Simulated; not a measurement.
# MnO2H2, r2SCANh: a self-consistent calculation at fixed positions

Program: an electronic-structure code (development build), plane waves with its own PAW datasets. The cell is strained, with displaced atoms. It was generated, and needn't be a real material.

## Input

Lengths are in Å, energies in eV and positions fractional. Keys for the starting density, mixing and convergence are left out.

```yaml
crystal:
  lattice:
    - [1.645841, 2.845126, 0.024513]
    - [-1.67331, 2.860985, 0.035601]
    - [-0.015285, 0.047842, 4.395715]
  atoms:
    - { symbol: Mn, position: [0.00439, 0.996311, 0.001376], spin: 4.5 }
    - { symbol: O, position: [0.326499, 0.335211, 0.22976] }
    - { symbol: O, position: [0.667625, 0.663491, 0.772313] }
    - { symbol: H, position: [0.333753, 0.331926, 0.44782] }
    - { symbol: H, position: [0.657693, 0.675523, 0.549604] }
kpoints:
  mp_grid: { grid: [4, 4, 3], shift: [0, 0, 0] }
magnetization:
  spin_polarized: true
scf:
  occupations: { method: methfessel_paxton, width: 0.042 }
hamiltonian:
  pseudopotentials: { kind: paw }
  xc: r2scanh
basis:
  ecutwfc: 500
```

## Result

The hybrid ran on the mesh above. Its free energy and density were then corrected to a 6×6×4 mesh, by adding the change that an r2SCAN run showed between the two meshes.

- Free energy: -5074.1251 eV per cell, -1014.8250 eV per atom (its zero depends on the PAW datasets)
- Valence electrons: 29
- k-points at the start of the run: 26
- Spin: collinear
- Total spin moment of the cell: about 5.0 μB

Electrons near each atom are the smooth valence density's integral over a sphere (radii in Å: Mn 1.40, O 0.95, H 0.66). The spheres may overlap, only waves up to 11 Å⁻¹ are summed, and the values aren't ionic charges. The spin moments are the program's own, from other spheres that don't overlap.

| Atom | Electrons | Spin moment, μB |
|---|---|---|
| Mn 1 | 14.21 | 4.24 |
| O 2 | 5.93 | 0.04 |
| O 3 | 5.91 | 0.04 |
| H 4 | 1.08 | 0.00 |
| H 5 | 1.03 | 0.00 |

Long-wave Fourier components of the smooth valence density, as its integral over the cell times exp(-iG·r), in electrons:

| h k l | d, Å | Re | Im |
|---|---|---|---|
| 0 0 1 | 4.395 | 12.4 | -0.12 |
| 0 1 0 | 2.881 | 5.10 | 0.22 |
| 1 0 0 | 2.857 | 5.34 | -0.37 |
| 1 1 0 | 2.853 | 5.10 | -0.14 |
| 0 1 1 | 2.428 | 2.09 | 0.15 |
| 1 1 1 | 2.416 | 15.7 | -0.01 |
| 1 0 1 | 2.401 | 2.01 | -0.40 |
| 0 1 -1 | 2.391 | 15.5 | 0.33 |
| 1 0 -1 | 2.390 | 15.7 | 0.00 |
| 1 1 -1 | 2.370 | 2.11 | -0.17 |
| 0 0 2 | 2.197 | 2.13 | -0.05 |
| 0 1 2 | 1.761 | 8.18 | 0.03 |
| 1 1 2 | 1.759 | 9.74 | -0.13 |
| 1 0 2 | 1.746 | 7.84 | -0.28 |

This state isn't known to be the ground state.
